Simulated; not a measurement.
# Na5SeAu6, r2SCAN with spin-orbit coupling: a self-consistent calculation at fixed positions

Program: an electronic-structure code (development build), plane waves with its own PAW datasets. The cell is a known structure type with other elements put in, at an estimated volume. It was generated, and needn't be a real material.

## Input

Lengths are in Å, energies in eV and positions fractional. Keys for the starting density, mixing and convergence are left out.

```yaml
crystal:
  lattice:
    - [3.206285, 4.922088, 0.0]
    - [3.206285, -4.922088, 0.0]
    - [2.26665, 0.0, -5.901737]
  atoms:
    - { symbol: Na, position: [0.6667, 0.3333, 0.0] }
    - { symbol: Na, position: [0.3333, 0.6667, 0.0] }
    - { symbol: Na, position: [0.8263, 0.1737, 0.5] }
    - { symbol: Na, position: [0.1737, 0.8263, 0.5] }
    - { symbol: Na, position: [0.5, 0.5, 0.5] }
    - { symbol: Se, position: [0.0, 0.0, 0.0] }
    - { symbol: Au, position: [0.6552, 0.9306, 0.2129] }
    - { symbol: Au, position: [0.0694, 0.3448, 0.7871] }
    - { symbol: Au, position: [0.3448, 0.0694, 0.7871] }
    - { symbol: Au, position: [0.9306, 0.6552, 0.2129] }
    - { symbol: Au, position: [0.7974, 0.7974, 0.7994] }
    - { symbol: Au, position: [0.2026, 0.2026, 0.2006] }
kpoints:
  mp_grid: { grid: [4, 4, 3], shift: [0.5, 0.5, 0.5] }
magnetization:
  noncollinear: true
  spin_orbit: true
scf:
  occupations: { method: gaussian, width: 0.0243 }
hamiltonian:
  pseudopotentials: { kind: paw_fr }
  xc: r2scan
basis:
  ecutwfc: 500
```

## Result

- Free energy: -91729.4903 eV per cell, -7644.1242 eV per atom (its zero depends on the PAW datasets)
- Energy extrapolated to zero smearing: -91729.4884 eV per cell
- Valence electrons: 175
- k-points at the start of the run: 16
- Spin: spinor wavefunctions, with every site's spin moment under 0.01 μB

Electrons near each atom are the smooth valence density's integral over a sphere (radii in Å: Na 1.40, Se 1.40, Au 1.40). The spheres may overlap, only waves up to 11 Å⁻¹ are summed, and the values aren't ionic charges.

| Atom | Electrons |
|---|---|
| Na 1 | 9.08 |
| Na 2 | 9.08 |
| Na 3 | 8.83 |
| Na 4 | 8.83 |
| Na 5 | 8.91 |
| Se 6 | 19.30 |
| Au 7 | 18.55 |
| Au 8 | 18.55 |
| Au 9 | 18.55 |
| Au 10 | 18.55 |
| Au 11 | 18.40 |
| Au 12 | 18.40 |

Long-wave Fourier components of the smooth valence density, as its integral over the cell times exp(-iG·r), in electrons:

| h k l | d, Å | Re | Im |
|---|---|---|---|
| 0 0 1 | 5.902 | 31.4 | 0.00 |
| 0 1 0 | 5.115 | 25.4 | 0.00 |
| 1 0 0 | 5.115 | 25.4 | 0.00 |
| 1 -1 0 | 4.922 | 25.8 | 0.00 |
| 0 1 1 | 4.630 | 20.6 | 0.00 |
| 1 0 1 | 4.630 | 20.6 | 0.00 |
| 1 -1 1 | 3.780 | 12.5 | 0.00 |
| 1 -1 -1 | 3.780 | 12.5 | 0.00 |
| 0 1 -1 | 3.386 | 1.68 | 0.00 |
| 1 0 -1 | 3.386 | 1.68 | 0.00 |
| 1 1 1 | 3.166 | -0.14 | 0.00 |
| 1 1 0 | 2.993 | -15.6 | 0.00 |
| 0 1 2 | 2.982 | -8.94 | 0.00 |
| 1 0 2 | 2.982 | -8.94 | 0.00 |

This state isn't known to be the ground state.
